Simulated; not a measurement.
# CdAu, r2SCAN with spin-orbit coupling: a self-consistent calculation at fixed positions

Program: an electronic-structure code (development build), plane waves with its own PAW datasets. The cell is a crystal's, with a point defect. It was generated, and needn't be a real material.

## Input

Lengths are in Å, energies in eV and positions fractional. Keys for the starting density, mixing and convergence are left out.

```yaml
crystal:
  lattice:
    - [0.021011, 3.059639, 3.155349]
    - [3.120491, -0.037352, 3.213711]
    - [3.13497, 3.132481, -0.051831]
  atoms:
    - { symbol: Cd, position: [0.46902, 0.514857, 0.517918] }
    - { symbol: Au, position: [0.238516, 0.261707, 0.232565] }
kpoints:
  mp_grid: { grid: [5, 5, 5], shift: [0.0, 0.0, 0.0] }
magnetization:
  noncollinear: true
  spin_orbit: true
scf:
  occupations: { method: fermi_dirac }
hamiltonian:
  pseudopotentials: { kind: paw_fr }
  xc: r2scan
basis:
  ecutwfc: 500
```

## Result

- Free energy: -21398.0644 eV per cell, -10699.0322 eV per atom (its zero depends on the PAW datasets)
- Energy extrapolated to zero smearing: -21398.0522 eV per cell
- Valence electrons: 39
- k-points at the start of the run: 63
- Spin: spinor wavefunctions, with every site's spin moment under 0.01 μB

Electrons near each atom are the smooth valence density's integral over a sphere (radii in Å: Cd 1.40, Au 1.40). The spheres may overlap, only waves up to 11 Å⁻¹ are summed, and the values aren't ionic charges.

| Atom | Electrons |
|---|---|
| Cd 1 | 18.73 |
| Au 2 | 17.82 |

Long-wave Fourier components of the smooth valence density, as its integral over the cell times exp(-iG·r), in electrons:

| h k l | d, Å | Re | Im |
|---|---|---|---|
| 0 0 1 | 3.686 | -13.5 | -11.9 |
| 0 1 0 | 3.663 | -16.0 | -12.2 |
| 1 1 1 | 3.607 | -16.4 | 13.6 |
| 1 0 0 | 3.575 | -13.6 | -16.3 |
| 1 1 0 | 3.209 | 1.55 | 1.44 |
| 0 1 1 | 3.117 | 1.39 | -3.26 |
| 1 0 1 | 3.113 | 1.83 | -1.07 |
| 0 1 -1 | 2.274 | 19.2 | -1.36 |
| 1 2 1 | 2.239 | 18.9 | -0.81 |
| 1 0 -1 | 2.233 | 18.4 | 2.87 |
| 1 1 2 | 2.215 | 18.5 | 0.50 |
| 2 1 1 | 2.196 | 18.2 | 3.36 |
| 1 -1 0 | 2.190 | 18.0 | 4.12 |
| 1 1 -1 | 1.944 | -9.47 | -8.59 |

This state isn't known to be the ground state.
